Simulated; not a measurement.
# RbPr3B, PBE0: a self-consistent calculation at fixed positions

Program: an electronic-structure code (development build), plane waves with its own PAW datasets. The cell is a known structure type with other elements put in, at an estimated volume. It was generated, and needn't be a real material.

## Input

Lengths are in Å, energies in eV and positions fractional. Keys for the starting density, mixing and convergence are left out.

```yaml
crystal:
  lattice:
    - [5.1418449, 0.0, 0.0]
    - [0.0, 5.1418449, 0.0]
    - [0.0, 0.0, 5.1418449]
  atoms:
    - { symbol: Rb, position: [0.0, 0.0, 0.0], spin: 0.0 }
    - { symbol: Pr, position: [0.0, 0.5, 0.5], spin: 2.0 }
    - { symbol: Pr, position: [0.5, 0.0, 0.5], spin: 2.0 }
    - { symbol: Pr, position: [0.5, 0.5, 0.0], spin: 2.0 }
    - { symbol: B, position: [0.5, 0.5, 0.5], spin: 0.0 }
kpoints:
  mp_grid: { grid: [2, 2, 2], shift: [0, 0, 0] }
magnetization:
  spin_polarized: true
scf:
  occupations: { method: fermi_dirac }
  lower_state_search: full
hamiltonian:
  pseudopotentials: { kind: paw }
  xc: pbe0
basis:
  ecutwfc: 420
```

## Result

The hybrid ran on the mesh above. Its free energy and density were then corrected to a 4×4×4 mesh, by adding the change that a PBE run showed between the two meshes.

- Free energy: -24231.7576 eV per cell, -4846.3515 eV per atom (its zero depends on the PAW datasets)
- Valence electrons: 51
- Spin: collinear
- Total spin moment of the cell: about 6.0 μB

Electrons near each atom are the smooth valence density's integral over a sphere (radii in Å: Rb 1.40, Pr 1.40, B 1.15). The spheres may overlap, only waves up to 11 Å⁻¹ are summed, and the values aren't ionic charges. The spin moments are the program's own, from other spheres that don't overlap.

| Atom | Electrons | Spin moment, μB |
|---|---|---|
| Rb 1 | 7.56 | 0.14 |
| Pr 2 | 10.50 | 1.98 |
| Pr 3 | 10.50 | 2.02 |
| Pr 4 | 10.50 | 1.98 |
| B 5 | 2.82 | -0.05 |

Long-wave Fourier components of the smooth valence density, as its integral over the cell times exp(-iG·r), in electrons:

| h k l | d, Å | Re | Im |
|---|---|---|---|
| 0 0 1 | 5.142 | -5.34 | 0.00 |
| 0 1 0 | 5.142 | -5.37 | 0.00 |
| 1 0 0 | 5.142 | -5.34 | 0.00 |
| 0 1 1 | 3.636 | -0.02 | 0.00 |
| 1 -1 0 | 3.636 | -0.03 | 0.00 |
| 1 1 1 | 2.969 | 18.9 | 0.00 |
| 1 1 -1 | 2.969 | 18.9 | 0.00 |
| 1 -1 1 | 2.969 | 18.9 | 0.00 |
| 1 -1 -1 | 2.969 | 18.9 | 0.00 |
| 0 0 2 | 2.571 | 17.5 | 0.00 |
| 0 2 0 | 2.571 | 17.5 | 0.00 |
| 2 0 0 | 2.571 | 17.5 | 0.00 |
| 0 1 2 | 2.300 | -1.42 | 0.00 |
| 0 1 -2 | 2.300 | -1.42 | 0.00 |

A later search on this cell and these settings reached a state 2.2 meV per atom lower, so the state above isn't the ground state. A hybrid can settle in a wrong state on a partly filled d or f shell, so these values are doubtful.
